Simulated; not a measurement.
# In3Rh3Sm3, PBE: a self-consistent calculation at fixed positions

Program: an electronic-structure code (development build), plane waves with its own PAW datasets. The cell matches entry 1534768 of the Crystallography Open Database, at 1.011 times its volume per atom.

## Input

Lengths are in Å, energies in eV and positions fractional. Keys for the starting density, mixing and convergence are left out.

```yaml
crystal:
  lattice:
    - [3.768909, 6.527937, 0.0]
    - [-3.768909, 6.527937, 0.0]
    - [0.0, 0.0, 3.990296]
  atoms:
    - { symbol: In, position: [0.74758, 0.25242, 0.0] }
    - { symbol: In, position: [0.25242, 0.0, 0.0] }
    - { symbol: In, position: [0.0, 0.74758, 0.0] }
    - { symbol: Rh, position: [0.0, 0.0, 0.5] }
    - { symbol: Rh, position: [0.3333, 0.3334, 0.0] }
    - { symbol: Rh, position: [0.6667, 0.6666, 0.0] }
    - { symbol: Sm, position: [0.40915, 0.59085, 0.5] }
    - { symbol: Sm, position: [0.59085, 0.0, 0.5] }
    - { symbol: Sm, position: [0.0, 0.40915, 0.5] }
kpoints:
  mp_grid: { grid: [3, 3, 5], shift: [0.0, 0.0, 0.5] }
magnetization:
  spin_polarized: false
scf:
  occupations: { method: fermi_dirac }
  lower_state_search: "off"
hamiltonian:
  pseudopotentials: { kind: paw }
  xc: pbe
basis:
  ecutwfc: 420
```

## Result

- Free energy: -60728.7242 eV per cell, -6747.6360 eV per atom (its zero depends on the PAW datasets)
- Energy extrapolated to zero smearing: -60727.5530 eV per cell
- Valence electrons: 138
- k-points at the start of the run: 12
- Spin: not polarised

Electrons near each atom are the smooth valence density's integral over a sphere (radii in Å: In 1.40, Rh 1.40, Sm 1.40). The spheres may overlap, only waves up to 11 Å⁻¹ are summed, and the values aren't ionic charges.

| Atom | Electrons |
|---|---|
| In 1 | 11.61 |
| In 2 | 11.61 |
| In 3 | 11.61 |
| Rh 4 | 16.33 |
| Rh 5 | 16.24 |
| Rh 6 | 16.24 |
| Sm 7 | 13.74 |
| Sm 8 | 13.74 |
| Sm 9 | 13.74 |

Long-wave Fourier components of the smooth valence density, as its integral over the cell times exp(-iG·r), in electrons:

| h k l | d, Å | Re | Im |
|---|---|---|---|
| 0 1 0 | 6.528 | 1.66 | 0.00 |
| 1 0 0 | 6.528 | 1.68 | 0.00 |
| 1 1 0 | 6.528 | 1.68 | 0.00 |
| 0 0 1 | 3.990 | 8.27 | 0.00 |
| 1 2 0 | 3.769 | 15.3 | 2.59 |
| 1 -1 0 | 3.769 | 15.3 | 2.59 |
| 2 1 0 | 3.769 | 15.3 | -2.59 |
| 0 1 1 | 3.405 | -9.01 | 0.00 |
| 0 1 -1 | 3.405 | -9.01 | 0.00 |
| 1 0 1 | 3.405 | -9.00 | 0.00 |
| 1 0 -1 | 3.405 | -9.00 | 0.00 |
| 1 1 1 | 3.405 | -9.00 | 0.00 |
| 1 1 -1 | 3.405 | -9.00 | 0.00 |
| 0 2 0 | 3.264 | 9.06 | 0.00 |

This state isn't known to be the ground state.
